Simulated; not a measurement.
# K2SeCl6, PBE: a self-consistent calculation at fixed positions

Program: an electronic-structure code (development build), plane waves with its own PAW datasets. The cell is a known structure type with other elements put in, then strained and with its atoms displaced. It was generated, and needn't be a real material.

## Input

Lengths are in Å, energies in eV and positions fractional. Keys for the starting density, mixing and convergence are left out.

```yaml
crystal:
  lattice:
    - [0.070504, 4.931528, 4.985351]
    - [4.922353, 0.040908, 5.014947]
    - [4.917975, 4.956746, 0.045286]
  atoms:
    - { symbol: K, position: [0.247755, 0.252544, 0.194549] }
    - { symbol: K, position: [0.75398, 0.775944, 0.742284] }
    - { symbol: Se, position: [0.9781, 0.996989, 0.013373] }
    - { symbol: Cl, position: [0.727928, 0.272833, 0.223367] }
    - { symbol: Cl, position: [0.253815, 0.749784, 0.257415] }
    - { symbol: Cl, position: [0.184832, 0.746953, 0.813605] }
    - { symbol: Cl, position: [0.781077, 0.266135, 0.73485] }
    - { symbol: Cl, position: [0.254413, 0.224188, 0.761616] }
    - { symbol: Cl, position: [0.722454, 0.799728, 0.240642] }
kpoints:
  mp_grid: { grid: [3, 3, 3], shift: [0.5, 0.0, 0.0] }
magnetization:
  spin_polarized: false
scf:
  occupations: { method: fermi_dirac }
  lower_state_search: "off"
hamiltonian:
  pseudopotentials: { kind: paw }
  xc: pbe
basis:
  ecutwfc: 420
```

## Result

- Free energy: -15031.0417 eV per cell, -1670.1157 eV per atom (its zero depends on the PAW datasets)
- Energy extrapolated to zero smearing: -15031.0417 eV per cell
- Valence electrons: 76
- k-points at the start of the run: 14
- Spin: not polarised

Electrons near each atom are the smooth valence density's integral over a sphere (radii in Å: K 1.40, Se 1.40, Cl 1.28). The spheres may overlap, only waves up to 11 Å⁻¹ are summed, and the values aren't ionic charges.

| Atom | Electrons |
|---|---|
| K 1 | 7.81 |
| K 2 | 7.79 |
| Se 3 | 15.03 |
| Cl 4 | 6.21 |
| Cl 5 | 6.16 |
| Cl 6 | 6.28 |
| Cl 7 | 6.19 |
| Cl 8 | 6.19 |
| Cl 9 | 6.23 |

Long-wave Fourier components of the smooth valence density, as its integral over the cell times exp(-iG·r), in electrons:

| h k l | d, Å | Re | Im |
|---|---|---|---|
| 1 1 1 | 5.751 | 12.7 | 0.38 |
| 0 1 0 | 5.687 | 16.1 | -0.07 |
| 0 0 1 | 5.681 | 19.1 | -1.16 |
| 1 0 0 | 5.642 | 15.3 | 2.02 |
| 1 1 0 | 4.977 | 9.77 | 3.94 |
| 1 0 1 | 4.923 | 10.4 | 1.43 |
| 0 1 1 | 4.884 | 11.0 | -1.59 |
| 1 2 1 | 3.513 | 14.0 | 0.05 |
| 2 1 1 | 3.505 | 13.5 | 8.03 |
| 0 1 -1 | 3.495 | 13.7 | -0.44 |
| 1 1 2 | 3.491 | 13.6 | 3.94 |
| 1 0 -1 | 3.460 | 14.9 | -4.39 |
| 1 -1 0 | 3.444 | 14.1 | 1.16 |
| 2 2 1 | 3.012 | 12.6 | 1.73 |

This state isn't known to be the ground state.
